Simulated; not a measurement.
# Se2HoRb, r2SCAN with spin-orbit coupling: a self-consistent calculation at fixed positions

Program: an electronic-structure code (development build), plane waves with its own PAW datasets. The cell matches entry 4318776 of the Crystallography Open Database, at 1.029 times its volume per atom.

## Input

Lengths are in Å, energies in eV and positions fractional. Keys for the starting density, mixing and convergence are left out.

```yaml
crystal:
  lattice:
    - [2.113311, 3.660361, 0.0]
    - [-2.113311, 3.660361, 0.0]
    - [-2.113311, 1.220117, 7.958799]
  atoms:
    - { symbol: Se, position: [0.23239, 0.53522, 0.69717] }
    - { symbol: Se, position: [0.76761, 0.46478, 0.30283] }
    - { symbol: Ho, position: [0.5, 0.0, 0.5], spin: 4, spin_axis: [0.5, 0.86603, 0.0] }
    - { symbol: Rb, position: [0.0, 0.0, 0.0] }
kpoints:
  mp_grid: { grid: [5, 5, 3], shift: [0.0, 0.5, 0.5] }
magnetization:
  noncollinear: true
  spin_orbit: true
scf:
  occupations: { method: fermi_dirac }
hamiltonian:
  pseudopotentials: { kind: paw_fr }
  xc: r2scan
basis:
  ecutwfc: 500
```

## Result

- Free energy: -25542.5088 eV per cell, -6385.6272 eV per atom (its zero depends on the PAW datasets)
- Energy extrapolated to zero smearing: -25542.5077 eV per cell
- Valence electrons: 62
- k-points at the start of the run: 38
- Spin: spinor wavefunctions
- Total spin moment of the cell: about (2.0, 3.4, 0.0) μB

Electrons near each atom are the smooth valence density's integral over a sphere (radii in Å: Se 1.40, Ho 1.40, Rb 1.40). The spheres may overlap, only waves up to 11 Å⁻¹ are summed, and the values aren't ionic charges. The spin moments are the program's own, under a smooth weight round each atom that overlaps its neighbours', so an atom can show some of a neighbour's spin and they needn't add up to the total.

| Atom | Electrons | Spin moment (x, y, z), μB |
|---|---|---|
| Se 1 | 15.15 | 0.01, 0.01, 0.00 |
| Se 2 | 15.15 | 0.01, 0.01, 0.00 |
| Ho 3 | 18.62 | 1.88, 3.26, 0.00 |
| Rb 4 | 7.46 | 0.00, 0.00, 0.00 |

Long-wave Fourier components of the smooth valence density, as its integral over the cell times exp(-iG·r), in electrons:

| h k l | d, Å | Re | Im |
|---|---|---|---|
| 0 0 1 | 7.959 | -21.4 | 0.00 |
| 0 0 2 | 3.979 | 1.01 | 0.00 |
| 0 1 1 | 3.618 | -7.09 | 0.00 |
| 1 0 0 | 3.618 | -7.09 | 0.00 |
| 1 1 0 | 3.618 | -7.09 | 0.00 |
| 0 1 0 | 3.500 | -3.80 | 0.00 |
| 1 0 -1 | 3.500 | -3.80 | 0.00 |
| 1 1 1 | 3.500 | -3.80 | 0.00 |
| 1 1 -1 | 3.120 | 38.5 | 0.00 |
| 0 1 2 | 3.120 | 38.5 | 0.00 |
| 1 0 1 | 3.120 | 38.5 | 0.00 |
| 0 1 -1 | 2.905 | 2.16 | 0.00 |
| 1 0 -2 | 2.905 | 2.16 | 0.00 |
| 1 1 2 | 2.905 | 2.16 | 0.00 |

A later search on this cell and these settings reached a state 1.3 meV per atom lower, so the state above isn't the ground state. An open f shell has many self-consistent states, and a run often ends in a higher one.
